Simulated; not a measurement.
# SC2NH5, PBE: a self-consistent calculation at fixed positions

Program: an electronic-structure code (development build), plane waves with its own PAW datasets. The system is an isolated atom, molecule or cluster in a periodic box.

## Input

Lengths are in Å, energies in eV and positions fractional. Keys for the starting density, mixing and convergence are left out.

```yaml
crystal:
  lattice:
    - [12.159005, 0.0, 0.0]
    - [0.0, 13.427373, 0.0]
    - [0.0, 0.0, 11.21474]
  atoms:
    - { symbol: S, position: [0.50435957, 0.483437654, 0.41305683] }
    - { symbol: C, position: [0.527327365, 0.600861427, 0.506339906] }
    - { symbol: "N", position: [0.41945972, 0.643556949, 0.531001702], spin: 1.0 }
    - { symbol: C, position: [0.624221035, 0.427319291, 0.473024577], spin: 1.0 }
    - { symbol: H, position: [0.577923881, 0.649044072, 0.460399475] }
    - { symbol: H, position: [0.565879208, 0.582321671, 0.58694317] }
    - { symbol: H, position: [0.367248287, 0.592558453, 0.573809643] }
    - { symbol: H, position: [0.629940064, 0.350955928, 0.436919221] }
    - { symbol: H, position: [0.632751713, 0.420839681, 0.565263575] }
kpoints:
  mp_grid: { grid: [1, 1, 1], shift: [0.0, 0.0, 0.0] }
magnetization:
  spin_polarized: true
scf:
  occupations: { method: fermi_dirac }
hamiltonian:
  pseudopotentials: { kind: paw }
  xc: pbe
basis:
  ecutwfc: 420
```

## Result

- Free energy: -1863.8611 eV per cell, -207.0957 eV per atom (its zero depends on the PAW datasets)
- Energy extrapolated to zero smearing: -1863.8491 eV per cell
- Valence electrons: 24
- k-points at the start of the run: 1
- Spin: collinear
- Total spin moment of the cell: about 0.0 μB

Electrons near each atom are the smooth valence density's integral over a sphere (radii in Å: S 1.32, C 1.06, N 1.02, H 0.66). The spheres may overlap, only waves up to 11 Å⁻¹ are summed, and the values aren't ionic charges. The spin moments are the program's own, from other spheres that don't overlap.

| Atom | Electrons | Spin moment, μB |
|---|---|---|
| S 1 | 5.54 | 0.04 |
| C 2 | 4.63 | 0.01 |
| N 3 | 5.00 | -0.22 |
| C 4 | 4.20 | 0.12 |
| H 5 | 0.96 | 0.00 |
| H 6 | 0.92 | -0.02 |
| H 7 | 0.91 | 0.00 |
| H 8 | 0.86 | 0.00 |
| H 9 | 0.92 | 0.01 |

Long-wave Fourier components of the smooth valence density, as its integral over the cell times exp(-iG·r), in electrons:

| h k l | d, Å | Re | Im |
|---|---|---|---|
| 0 1 0 | 13.427 | -19.0 | 4.46 |
| 1 0 0 | 12.159 | -20.2 | 2.63 |
| 0 0 1 | 11.215 | -21.6 | -1.88 |
| 1 1 0 | 9.013 | 19.5 | -7.09 |
| 1 -1 0 | 9.013 | 12.6 | 1.73 |
| 0 1 1 | 8.607 | 15.2 | -2.27 |
| 0 1 -1 | 8.607 | 18.7 | -6.35 |
| 1 0 1 | 8.244 | 19.3 | -0.60 |
| 1 0 -1 | 8.244 | 17.0 | -4.18 |
| 1 1 1 | 7.025 | -16.8 | 4.96 |
| 1 1 -1 | 7.025 | -18.1 | 8.45 |
| 1 -1 1 | 7.025 | -13.3 | -3.93 |
| 1 -1 -1 | 7.025 | -8.84 | 0.34 |
| 0 2 0 | 6.714 | 7.80 | -4.75 |

This state isn't known to be the ground state.
